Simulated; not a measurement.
# Te6Nb4, r2SCAN: a self-consistent calculation at fixed positions

Program: an electronic-structure code (development build), plane waves with its own PAW datasets. The cell is a known structure type with other elements put in, at an estimated volume. It was generated, and needn't be a real material.

## Input

Lengths are in Å, energies in eV and positions fractional. Keys for the starting density, mixing and convergence are left out.

```yaml
crystal:
  lattice:
    - [0.0, 3.47281457, 0.0]
    - [0.36886374, -1.73640679, 7.17373168]
    - [10.17052695, -1.73640679, 0.0]
  atoms:
    - { symbol: Te, position: [0.10522, 0.23811, 0.97233] }
    - { symbol: Te, position: [0.89478, 0.76189, 0.02767] }
    - { symbol: Nb, position: [0.2301, 0.07108, 0.38912] }
    - { symbol: Nb, position: [0.7699, 0.92892, 0.61088] }
    - { symbol: Nb, position: [0.41688, 0.97715, 0.85661] }
    - { symbol: Nb, position: [0.58312, 0.02285, 0.14339] }
    - { symbol: Te, position: [0.18734, 0.66164, 0.71304] }
    - { symbol: Te, position: [0.81266, 0.33836, 0.28696] }
    - { symbol: Te, position: [0.43128, 0.22389, 0.63867] }
    - { symbol: Te, position: [0.56872, 0.77611, 0.36133] }
kpoints:
  mp_grid: { grid: [5, 3, 2], shift: [0.0, 0.0, 0.5] }
magnetization:
  spin_polarized: false
scf:
  occupations: { method: fermi_dirac }
  lower_state_search: "off"
hamiltonian:
  pseudopotentials: { kind: paw }
  xc: r2scan
basis:
  ecutwfc: 500
```

## Result

- Free energy: -60228.7655 eV per cell, -6022.8766 eV per atom (its zero depends on the PAW datasets)
- Energy extrapolated to zero smearing: -60228.6999 eV per cell
- Valence electrons: 148
- k-points at the start of the run: 15
- Spin: not polarised

Electrons near each atom are the smooth valence density's integral over a sphere (radii in Å: Te 1.40, Nb 1.40). The spheres may overlap, only waves up to 11 Å⁻¹ are summed, and the values aren't ionic charges.

| Atom | Electrons |
|---|---|
| Te 1 | 14.24 |
| Te 2 | 14.24 |
| Nb 3 | 11.44 |
| Nb 4 | 11.44 |
| Nb 5 | 11.39 |
| Nb 6 | 11.39 |
| Te 7 | 14.24 |
| Te 8 | 14.24 |
| Te 9 | 14.29 |
| Te 10 | 14.29 |

Long-wave Fourier components of the smooth valence density, as its integral over the cell times exp(-iG·r), in electrons:

| h k l | d, Å | Re | Im |
|---|---|---|---|
| 0 0 1 | 10.157 | -0.18 | 0.00 |
| 0 1 0 | 7.174 | 34.9 | 0.00 |
| 0 1 1 | 6.007 | -4.96 | 0.00 |
| 0 1 -1 | 5.723 | 6.36 | 0.00 |
| 0 0 2 | 5.079 | -4.31 | 0.00 |
| 0 1 2 | 4.249 | 10.2 | 0.00 |
| 0 1 -2 | 4.048 | 11.4 | 0.00 |
| 0 2 0 | 3.587 | -25.6 | 0.00 |
| 0 2 1 | 3.438 | 9.04 | 0.00 |
| 0 0 3 | 3.386 | 42.8 | 0.00 |
| 1 -1 -1 | 3.336 | -5.61 | 0.00 |
| 1 0 0 | 3.336 | -5.61 | 0.00 |
| 0 2 -1 | 3.329 | -16.1 | 0.00 |
| 1 -1 0 | 3.323 | -6.82 | 0.00 |

This state isn't known to be the ground state.
